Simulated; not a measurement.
# Ti2Mn4O8, a composed functional: a self-consistent calculation at fixed positions

Program: an electronic-structure code (development build), plane waves with its own PAW datasets. The cell is a known structure type with other elements put in, at an estimated volume. It was generated, and needn't be a real material.

## Input

Lengths are in Å, energies in eV and positions fractional. Keys for the starting density, mixing and convergence are left out.

```yaml
crystal:
  lattice:
    - [0.0, 4.23872682, 4.23872682]
    - [4.23872682, 0.0, 4.23872682]
    - [4.23872682, 4.23872682, 0.0]
  atoms:
    - { symbol: Ti, position: [0.0, 0.0, 0.0] }
    - { symbol: Ti, position: [0.25, 0.25, 0.25] }
    - { symbol: Mn, position: [0.625, 0.625, 0.625] }
    - { symbol: Mn, position: [0.125, 0.625, 0.625] }
    - { symbol: Mn, position: [0.625, 0.625, 0.125] }
    - { symbol: Mn, position: [0.625, 0.125, 0.625] }
    - { symbol: O, position: [0.389, 0.389, 0.389] }
    - { symbol: O, position: [0.417, 0.861, 0.861] }
    - { symbol: O, position: [0.389, 0.389, 0.833] }
    - { symbol: O, position: [0.861, 0.417, 0.861] }
    - { symbol: O, position: [0.833, 0.389, 0.389] }
    - { symbol: O, position: [0.861, 0.861, 0.861] }
    - { symbol: O, position: [0.389, 0.833, 0.389] }
    - { symbol: O, position: [0.861, 0.861, 0.417] }
kpoints:
  mp_grid: { grid: [4, 4, 4], shift: [0.0, 0.0, 0.0] }
magnetization:
  spin_polarized: false
scf:
  occupations: { method: methfessel_paxton, width: 0.0196 }
  lower_state_search: "off"
hamiltonian:
  pseudopotentials: { kind: paw }
  xc: { exchange: { pbe: 0.17, slater: 0.83 }, correlation: pbe }
basis:
  ecutwfc: 420
```

## Result

- Free energy: -24603.0408 eV per cell, -1757.3601 eV per atom (its zero depends on the PAW datasets)
- Energy extrapolated to zero smearing: -24603.0401 eV per cell
- Valence electrons: 132
- k-points at the start of the run: 8
- Spin: not polarised

Electrons near each atom are the smooth valence density's integral over a sphere (radii in Å: Ti 1.40, Mn 1.40, O 0.95). The spheres may overlap, only waves up to 11 Å⁻¹ are summed, and the values aren't ionic charges.

| Atom | Electrons |
|---|---|
| Ti 1 | 11.09 |
| Ti 2 | 11.09 |
| Mn 3 | 15.21 |
| Mn 4 | 15.21 |
| Mn 5 | 15.21 |
| Mn 6 | 15.21 |
| O 7 | 5.64 |
| O 8 | 5.64 |
| O 9 | 5.64 |
| O 10 | 5.64 |
| O 11 | 5.64 |
| O 12 | 5.64 |
| O 13 | 5.64 |
| O 14 | 5.64 |

Long-wave Fourier components of the smooth valence density, as its integral over the cell times exp(-iG·r), in electrons:

| h k l | d, Å | Re | Im |
|---|---|---|---|
| 0 0 1 | 4.894 | -12.6 | 12.6 |
| 0 1 0 | 4.894 | -12.6 | 12.6 |
| 1 0 0 | 4.894 | -12.6 | 12.6 |
| 1 1 1 | 4.894 | -12.6 | -12.6 |
| 0 1 -1 | 2.997 | 15.4 | 0.00 |
| 1 0 -1 | 2.997 | 15.4 | 0.00 |
| 1 1 2 | 2.997 | 15.4 | 0.00 |
| 1 2 1 | 2.997 | 15.4 | 0.00 |
| 1 -1 0 | 2.997 | 15.4 | 0.00 |
| 2 1 1 | 2.997 | 15.4 | 0.00 |
| 0 1 2 | 2.556 | 18.5 | 18.5 |
| 0 2 1 | 2.556 | 18.5 | 18.5 |
| 1 0 2 | 2.556 | 18.5 | 18.5 |
| 1 1 -1 | 2.556 | 18.5 | -18.5 |

This state isn't known to be the ground state.
